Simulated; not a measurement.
# Be2O4H4, PBE: a self-consistent calculation at fixed positions

Program: an electronic-structure code (development build), plane waves with its own PAW datasets. The cell is a known structure type with other elements put in, at an estimated volume. It was generated, and needn't be a real material.

## Input

Lengths are in Å, energies in eV and positions fractional. Keys for the starting density, mixing and convergence are left out.

```yaml
crystal:
  lattice:
    - [2.793728, 0.0, 0.0]
    - [1.396864, -5.020862, 0.0]
    - [0.0, 0.0, -4.982849]
  atoms:
    - { symbol: Be, position: [0.182, 0.636, 0.75] }
    - { symbol: Be, position: [0.818, 0.364, 0.25] }
    - { symbol: O, position: [0.5583, 0.8834, 0.7466] }
    - { symbol: O, position: [0.4417, 0.1166, 0.2466] }
    - { symbol: O, position: [0.7994, 0.4012, 0.8033] }
    - { symbol: O, position: [0.2006, 0.5988, 0.3033] }
    - { symbol: H, position: [0.5058, 0.9884, 0.5882] }
    - { symbol: H, position: [0.4942, 0.0116, 0.0882] }
    - { symbol: H, position: [0.9001, 0.1998, 0.8086] }
    - { symbol: H, position: [0.0999, 0.8002, 0.3086] }
kpoints:
  mp_grid: { grid: [7, 4, 4], shift: [0.5, 0.5, 0.5] }
magnetization:
  spin_polarized: false
scf:
  occupations: { method: fermi_dirac }
  lower_state_search: "off"
hamiltonian:
  pseudopotentials: { kind: paw }
  xc: pbe
basis:
  ecutwfc: 420
```

## Result

- Free energy: -2522.5338 eV per cell, -252.2534 eV per atom (its zero depends on the PAW datasets)
- Energy extrapolated to zero smearing: -2522.5338 eV per cell
- Valence electrons: 32
- k-points at the start of the run: 28
- Spin: not polarised

Electrons near each atom are the smooth valence density's integral over a sphere (radii in Å: Be 1.31, O 0.95, H 0.66). The spheres may overlap, only waves up to 11 Å⁻¹ are summed, and the values aren't ionic charges.

| Atom | Electrons |
|---|---|
| Be 1 | 2.32 |
| Be 2 | 2.32 |
| O 3 | 5.90 |
| O 4 | 5.90 |
| O 5 | 5.84 |
| O 6 | 5.84 |
| H 7 | 1.11 |
| H 8 | 1.11 |
| H 9 | 0.94 |
| H 10 | 0.94 |

Long-wave Fourier components of the smooth valence density, as its integral over the cell times exp(-iG·r), in electrons:

| h k l | d, Å | Re | Im |
|---|---|---|---|
| 0 1 0 | 5.021 | -0.31 | 0.00 |
| 0 1 1 | 3.537 | -1.18 | -2.61 |
| 0 1 -1 | 3.537 | 1.18 | -2.61 |
| 1 0 0 | 2.692 | -5.29 | 0.00 |
| 1 1 0 | 2.692 | -5.29 | 0.00 |
| 0 2 0 | 2.510 | 3.55 | 0.00 |
| 0 0 2 | 2.491 | -14.8 | 4.25 |
| 1 0 1 | 2.368 | -9.50 | 2.39 |
| 1 0 -1 | 2.368 | 9.50 | 2.39 |
| 1 1 1 | 2.368 | 9.50 | -2.39 |
| 1 1 -1 | 2.368 | -9.50 | -2.39 |
| 0 2 1 | 2.242 | -12.9 | 1.82 |
| 0 2 -1 | 2.242 | 12.9 | 1.82 |
| 0 1 2 | 2.232 | -0.43 | -4.23 |

This state isn't known to be the ground state.
